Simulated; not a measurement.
# Cd3Cl6NiNLu, PBE: a self-consistent calculation at fixed positions

Program: an electronic-structure code (development build), plane waves with its own PAW datasets. The cell is a stack of two films. It was generated, and needn't be a real material.

## Input

Lengths are in Å, energies in eV and positions fractional. Keys for the starting density, mixing and convergence are left out.

```yaml
crystal:
  lattice:
    - [5.066157, 0.017639, 0.000912]
    - [0.563877, -3.754363, -0.004942]
    - [0.002694, 0.02041, 15.437454]
  atoms:
    - { symbol: Cd, position: [0.415579, 0.784169, 0.126724] }
    - { symbol: Cd, position: [0.339935, 0.345409, 0.360574] }
    - { symbol: Cd, position: [0.247248, 0.908312, 0.608165] }
    - { symbol: Cl, position: [0.180657, 0.424426, 0.180679] }
    - { symbol: Cl, position: [0.020844, 0.992428, 0.430376] }
    - { symbol: Cl, position: [0.943949, 0.510133, 0.667566] }
    - { symbol: Cl, position: [0.679279, 0.17692, 0.063681] }
    - { symbol: Cl, position: [0.605191, 0.726753, 0.302757] }
    - { symbol: Cl, position: [0.504216, 0.240711, 0.549813] }
    - { symbol: Ni, position: [0.46651, 0.939631, 0.83492] }
    - { symbol: "N", position: [0.442128, 0.453699, 0.83016] }
    - { symbol: Lu, position: [0.929644, 0.425204, 0.902207] }
kpoints:
  mp_grid: { grid: [4, 5, 2], shift: [0.0, 0.5, 0.0] }
magnetization:
  spin_polarized: false
scf:
  occupations: { method: fermi_dirac }
  lower_state_search: "off"
hamiltonian:
  pseudopotentials: { kind: paw }
  xc: pbe
basis:
  ecutwfc: 420
```

## Result

- Free energy: -52201.7915 eV per cell, -4350.1493 eV per atom (its zero depends on the PAW datasets)
- Energy extrapolated to zero smearing: -52201.7429 eV per cell
- Valence electrons: 150
- k-points at the start of the run: 22
- Spin: not polarised

Electrons near each atom are the smooth valence density's integral over a sphere (radii in Å: Cd 1.40, Cl 1.28, Ni 1.38, N 1.02, Lu 1.40). The spheres may overlap, only waves up to 11 Å⁻¹ are summed, and the values aren't ionic charges.

| Atom | Electrons |
|---|---|
| Cd 1 | 18.98 |
| Cd 2 | 18.67 |
| Cd 3 | 18.82 |
| Cl 4 | 6.44 |
| Cl 5 | 6.20 |
| Cl 6 | 6.20 |
| Cl 7 | 6.28 |
| Cl 8 | 6.30 |
| Cl 9 | 6.38 |
| Ni 10 | 17.74 |
| N 11 | 4.63 |
| Lu 12 | 22.56 |

Long-wave Fourier components of the smooth valence density, as its integral over the cell times exp(-iG·r), in electrons:

| h k l | d, Å | Re | Im |
|---|---|---|---|
| 0 0 1 | 15.437 | 8.19 | 6.93 |
| 0 0 2 | 7.719 | -1.64 | 12.7 |
| 0 0 3 | 5.146 | -14.1 | 14.3 |
| 1 0 0 | 5.013 | -23.4 | -31.0 |
| 1 0 1 | 4.769 | -9.86 | 36.2 |
| 1 0 -1 | 4.766 | 7.45 | 7.33 |
| 1 0 2 | 4.205 | -0.15 | 12.6 |
| 1 0 -2 | 4.202 | 28.7 | 1.08 |
| 0 0 4 | 3.859 | -70.0 | -15.4 |
| 0 1 0 | 3.756 | -1.92 | 0.68 |
| 0 1 -1 | 3.652 | -11.3 | -3.63 |
| 0 1 1 | 3.648 | -13.3 | 13.8 |
| 1 0 3 | 3.592 | 12.9 | 20.6 |
| 1 0 -3 | 3.589 | 19.2 | -22.4 |

This state isn't known to be the ground state.
